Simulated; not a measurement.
# CrS2Li, PBE with spin-orbit coupling: a self-consistent calculation at fixed positions

Program: an electronic-structure code (development build), plane waves with its own PAW datasets. The cell is strained, with displaced atoms. It was generated, and needn't be a real material.

## Input

Lengths are in Å, energies in eV and positions fractional. Keys for the starting density, mixing and convergence are left out.

```yaml
crystal:
  lattice:
    - [1.66612, 2.872576, -0.008795]
    - [-1.658285, 2.868053, -0.003732]
    - [-0.008819, -0.012598, 5.78011]
  atoms:
    - { symbol: Cr, position: [0.998853, 0.991794, 0.991584], spin: 3, spin_axis: [0.50172, 0.86502, -0.00265] }
    - { symbol: S, position: [0.304321, 0.371512, 0.223134] }
    - { symbol: S, position: [0.680808, 0.666267, 0.749876] }
    - { symbol: Li, position: [0.987785, 0.020453, 0.496387] }
kpoints:
  mp_grid: { grid: [6, 6, 3], shift: [0.0, 0.0, 0.5] }
magnetization:
  noncollinear: true
  spin_orbit: true
scf:
  occupations: { method: fermi_dirac }
hamiltonian:
  pseudopotentials: { kind: paw_fr }
  xc: pbe
basis:
  ecutwfc: 420
```

## Result

- Free energy: -5390.3331 eV per cell, -1347.5833 eV per atom (its zero depends on the PAW datasets)
- Energy extrapolated to zero smearing: -5390.3244 eV per cell
- Valence electrons: 29
- k-points at the start of the run: 108
- Spin: spinor wavefunctions
- Total spin moment of the cell: about (1.5, 2.5, 0.0) μB

Electrons near each atom are the smooth valence density's integral over a sphere (radii in Å: Cr 1.40, S 1.32, Li 1.40). The spheres may overlap, only waves up to 11 Å⁻¹ are summed, and the values aren't ionic charges. The spin moments are the program's own, under a smooth weight round each atom that overlaps its neighbours', so an atom can show some of a neighbour's spin and they needn't add up to the total.

| Atom | Electrons | Spin moment (x, y, z), μB |
|---|---|---|
| Cr 1 | 13.72 | 1.26, 2.17, -0.01 |
| S 2 | 5.58 | 0.05, 0.09, 0.00 |
| S 3 | 5.56 | 0.04, 0.08, 0.00 |
| Li 4 | 3.16 | 0.01, 0.02, 0.00 |

Long-wave Fourier components of the smooth valence density, as the integral over the cell of the density times exp(-iG·r), in electrons:

| h k l | d, Å | Re | Im |
|---|---|---|---|
| 0 0 1 | 5.780 | 10.6 | 0.67 |
| 0 0 2 | 2.890 | 6.07 | 0.20 |
| 1 0 0 | 2.880 | 9.09 | 0.12 |
| 0 1 0 | 2.873 | 7.95 | 0.59 |
| 1 1 0 | 2.870 | 8.39 | 0.63 |
| 1 0 -1 | 2.583 | 10.2 | -0.62 |
| 1 1 -1 | 2.575 | 3.21 | 0.75 |
| 0 1 1 | 2.574 | 3.34 | 1.19 |
| 1 0 1 | 2.573 | 2.97 | -0.16 |
| 0 1 -1 | 2.573 | 9.52 | -0.34 |
| 1 1 1 | 2.566 | 9.75 | 1.03 |
| 1 0 -2 | 2.045 | 9.20 | -0.73 |
| 1 1 -2 | 2.041 | 8.85 | -0.59 |
| 0 1 2 | 2.038 | 8.96 | 0.99 |

This state isn't known to be the ground state.
